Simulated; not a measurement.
# Cr2S2, PBE +U with spin-orbit coupling: a self-consistent calculation at fixed positions

Program: an electronic-structure code (development build), plane waves with its own PAW datasets. The cell is a known structure type with other elements put in, at an estimated volume. It was generated, and needn't be a real material.

## Input

Lengths are in Å, energies in eV and positions fractional. Keys for the starting density, mixing and convergence are left out.

```yaml
crystal:
  lattice:
    - [3.984053, 0.0, 0.0]
    - [-1.992027, 3.450294, 0.0]
    - [0.0, 0.0, 6.445028]
  atoms:
    - { symbol: Cr, position: [0.33333, 0.66667, 0.0], spin: 3, spin_axis: [-0.94506, -0.06802, -0.31973] }
    - { symbol: Cr, position: [0.66666, 0.33333, 0.5], spin: 3, spin_axis: [-0.94506, -0.06802, -0.31973] }
    - { symbol: S, position: [0.33333, 0.66667, 0.385] }
    - { symbol: S, position: [0.66666, 0.33333, 0.885] }
kpoints:
  mp_grid: { grid: [5, 5, 3], shift: [0.0, 0.0, 0.0] }
magnetization:
  noncollinear: true
  spin_orbit: true
scf:
  occupations: { method: gaussian, width: 0.011 }
hamiltonian:
  pseudopotentials: { kind: paw_fr }
  xc: pbe
  hubbard:
    projectors: all-electron-ortho-atomic
    sites: [{ species: Cr, l: d, u_eff: 5.85 }]
basis:
  ecutwfc: 420
```

## Result

- Free energy: -8556.6747 eV per cell, -2139.1687 eV per atom (its zero depends on the PAW datasets)
- Energy extrapolated to zero smearing: -8556.6744 eV per cell
- Valence electrons: 40
- k-points at the start of the run: 75
- Spin: spinor wavefunctions
- Total spin moment of the cell: about (-0.5, 0.0, -8.0) μB

Electrons near each atom are the smooth valence density's integral over a sphere (radii in Å: Cr 1.40, S 1.32). The spheres may overlap, only waves up to 11 Å⁻¹ are summed, and the values aren't ionic charges. The spin moments are the program's own, under a smooth weight round each atom that overlaps its neighbours', so an atom can show some of a neighbour's spin and they needn't add up to the total.

| Atom | Electrons | Spin moment (x, y, z), μB |
|---|---|---|
| Cr 1 | 13.13 | -0.24, -0.01, -3.59 |
| Cr 2 | 13.13 | -0.24, -0.01, -3.59 |
| S 3 | 5.41 | 0.01, 0.00, 0.18 |
| S 4 | 5.41 | 0.01, 0.00, 0.18 |

Eigenvalues of the Hubbard occupation matrices (spin and orbital together):

- Cr 1 3d: 0.02 0.02 0.06 0.06 0.06 0.87 0.88 0.88 0.97 0.97
- Cr 2 3d: 0.02 0.02 0.06 0.06 0.06 0.87 0.88 0.88 0.97 0.97

Long-wave Fourier components of the smooth valence density, as the integral over the cell of the density times exp(-iG·r), in electrons:

| h k l | d, Å | Re | Im |
|---|---|---|---|
| 0 1 0 | 3.450 | -13.4 | 0.00 |
| 1 -1 0 | 3.450 | -13.4 | 0.00 |
| 1 0 0 | 3.450 | -13.4 | 0.00 |
| 0 0 2 | 3.223 | 20.3 | 5.90 |
| 0 1 1 | 3.042 | 3.10 | 12.9 |
| 0 1 -1 | 3.042 | -3.10 | 12.9 |
| 1 -1 1 | 3.042 | 3.10 | 12.9 |
| 1 -1 -1 | 3.042 | -3.10 | 12.9 |
| 1 0 1 | 3.042 | -3.10 | -12.9 |
| 1 0 -1 | 3.042 | 3.10 | -12.9 |
| 0 1 2 | 2.355 | -8.10 | -1.47 |
| 0 1 -2 | 2.355 | -8.10 | 1.47 |
| 1 -1 2 | 2.355 | -8.10 | -1.47 |
| 1 -1 -2 | 2.355 | -8.10 | 1.47 |

This state isn't known to be the ground state.
